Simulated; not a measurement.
# Tm2Rh2, PBE +U: a self-consistent calculation at fixed positions

Program: an electronic-structure code (development build), plane waves with its own PAW datasets. The cell is a known structure type with other elements put in, at an estimated volume. It was generated, and needn't be a real material.

## Input

Lengths are in Å, energies in eV and positions fractional. Keys for the starting density, mixing and convergence are left out.

```yaml
crystal:
  lattice:
    - [4.08281219, 0.0, 0.0]
    - [2.0414061, -5.17964967, 0.0]
    - [0.0, 0.0, -3.95389222]
  atoms:
    - { symbol: Tm, position: [0.138, 0.724, 0.75], spin: 2.0 }
    - { symbol: Tm, position: [0.862, 0.276, 0.25], spin: -2.0 }
    - { symbol: Rh, position: [0.417, 0.166, 0.75], spin: 1.0 }
    - { symbol: Rh, position: [0.583, 0.834, 0.25], spin: -1.0 }
kpoints:
  mp_grid: { grid: [5, 4, 5], shift: [0.5, 0.5, 0.5] }
magnetization:
  spin_polarized: true
scf:
  occupations: { method: fermi_dirac }
hamiltonian:
  pseudopotentials: { kind: paw }
  xc: pbe
  hubbard:
    projectors: all-electron-ortho-atomic
    sites:
      - { species: Rh, l: d, u_eff: 0.93 }
      - { species: Tm, l: f, u_eff: 5.0 }
basis:
  ecutwfc: 420
```

## Result

- Free energy: -38628.4157 eV per cell, -9657.1039 eV per atom (its zero depends on the PAW datasets)
- Energy extrapolated to zero smearing: -38628.3407 eV per cell
- Valence electrons: 80
- k-points at the start of the run: 50 (the crystal's symmetry wasn't imposed)
- Spin: collinear
- Total spin moment of the cell: about 0.0 μB

Electrons near each atom are the smooth valence density's integral over a sphere (radii in Å: Tm 1.40, Rh 1.40). The spheres may overlap, only waves up to 11 Å⁻¹ are summed, and the values aren't ionic charges. The spin moments are the program's own, from other spheres that don't overlap.

| Atom | Electrons | Spin moment, μB |
|---|---|---|
| Tm 1 | 20.81 | 1.76 |
| Tm 2 | 20.81 | -1.76 |
| Rh 3 | 16.38 | -0.01 |
| Rh 4 | 16.38 | 0.01 |

Long-wave Fourier components of the smooth valence density, as the integral over the cell of the density times exp(-iG·r), in electrons:

| h k l | d, Å | Re | Im |
|---|---|---|---|
| 0 1 0 | 5.180 | 8.16 | 0.00 |
| 1 1 0 | 3.798 | 0.78 | 0.00 |
| 1 0 0 | 3.798 | 0.78 | 0.00 |
| 0 1 1 | 3.143 | -12.4 | 0.00 |
| 0 1 -1 | 3.143 | 12.4 | 0.00 |
| 1 1 1 | 2.739 | -32.4 | 0.00 |
| 1 1 -1 | 2.739 | 32.4 | 0.00 |
| 1 0 1 | 2.739 | 32.4 | 0.00 |
| 1 0 -1 | 2.739 | -32.4 | 0.00 |
| 1 2 0 | 2.637 | -24.8 | 0.00 |
| 1 -1 0 | 2.637 | -24.8 | 0.00 |
| 0 2 0 | 2.590 | -36.3 | 0.00 |
| 1 2 1 | 2.194 | -28.1 | 0.00 |
| 1 2 -1 | 2.194 | 28.1 | 0.00 |

This state isn't known to be the ground state. An open f shell has many self-consistent states, and a run often ends in a higher one.
